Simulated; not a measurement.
# CaTiO3, r2SCAN0: a self-consistent calculation at fixed positions

Program: an electronic-structure code (development build), plane waves with its own PAW datasets. The cell is strained, with displaced atoms. It was generated, and needn't be a real material.

## Input

Lengths are in Å, energies in eV and positions fractional. Keys for the starting density, mixing and convergence are left out.

```yaml
crystal:
  lattice:
    - [2.677785, 2.687884, -0.016719]
    - [2.659551, -2.669866, -0.004466]
    - [0.015092, 0.008624, -3.822282]
  atoms:
    - { symbol: Ca, position: [0.512242, 0.489191, 0.003347] }
    - { symbol: Ti, position: [0.005353, 0.017305, 0.505594], spin: 1.0 }
    - { symbol: O, position: [0.985489, 0.0173, 0.015674] }
    - { symbol: O, position: [0.490137, 0.9783, 0.490979] }
    - { symbol: O, position: [0.034938, 0.495415, 0.513498] }
kpoints:
  mp_grid: { grid: [3, 3, 3], shift: [0, 0, 0] }
magnetization:
  spin_polarized: true
scf:
  occupations: { method: fermi_dirac }
hamiltonian:
  pseudopotentials: { kind: paw }
  xc: r2scan0
basis:
  ecutwfc: 500
```

## Result

The hybrid ran on the mesh above. Its free energy and density were then corrected to a 5×5×5 mesh, by adding the change that an r2SCAN run showed between the two meshes.

- Free energy: -6038.0783 eV per cell, -1207.6157 eV per atom (its zero depends on the PAW datasets)
- Valence electrons: 40
- k-points at the start of the run: 14
- Spin: collinear, with every site's spin moment under 0.01 μB

Electrons near each atom are the smooth valence density's integral over a sphere (radii in Å: Ca 1.40, Ti 1.40, O 0.95). The spheres may overlap, only waves up to 11 Å⁻¹ are summed, and the values aren't ionic charges.

| Atom | Electrons |
|---|---|
| Ca 1 | 8.35 |
| Ti 2 | 12.58 |
| O 3 | 5.85 |
| O 4 | 5.85 |
| O 5 | 5.87 |

Long-wave Fourier components of the smooth valence density, as the integral over the cell of the density times exp(-iG·r), in electrons:

| h k l | d, Å | Re | Im |
|---|---|---|---|
| 0 0 1 | 3.822 | -6.85 | -0.22 |
| 1 0 0 | 3.794 | 6.72 | -0.75 |
| 0 1 0 | 3.768 | 6.72 | -1.37 |
| 1 0 1 | 2.705 | -7.12 | 2.71 |
| 0 1 1 | 2.687 | -7.23 | -1.23 |
| 1 0 -1 | 2.681 | -7.31 | 1.68 |
| 0 1 -1 | 2.680 | -7.25 | 0.14 |
| 1 -1 0 | 2.679 | 7.25 | 1.97 |
| 1 1 0 | 2.669 | 7.33 | -1.09 |
| 1 -1 1 | 2.198 | 8.94 | -1.74 |
| 1 1 1 | 2.196 | 9.02 | 0.36 |
| 1 -1 -1 | 2.189 | 8.93 | -1.08 |
| 1 1 -1 | 2.180 | 9.07 | 1.04 |
| 0 0 2 | 1.911 | 16.3 | -1.19 |

This state isn't known to be the ground state. A hybrid can settle in a wrong state on a partly filled d or f shell, so these values are doubtful.
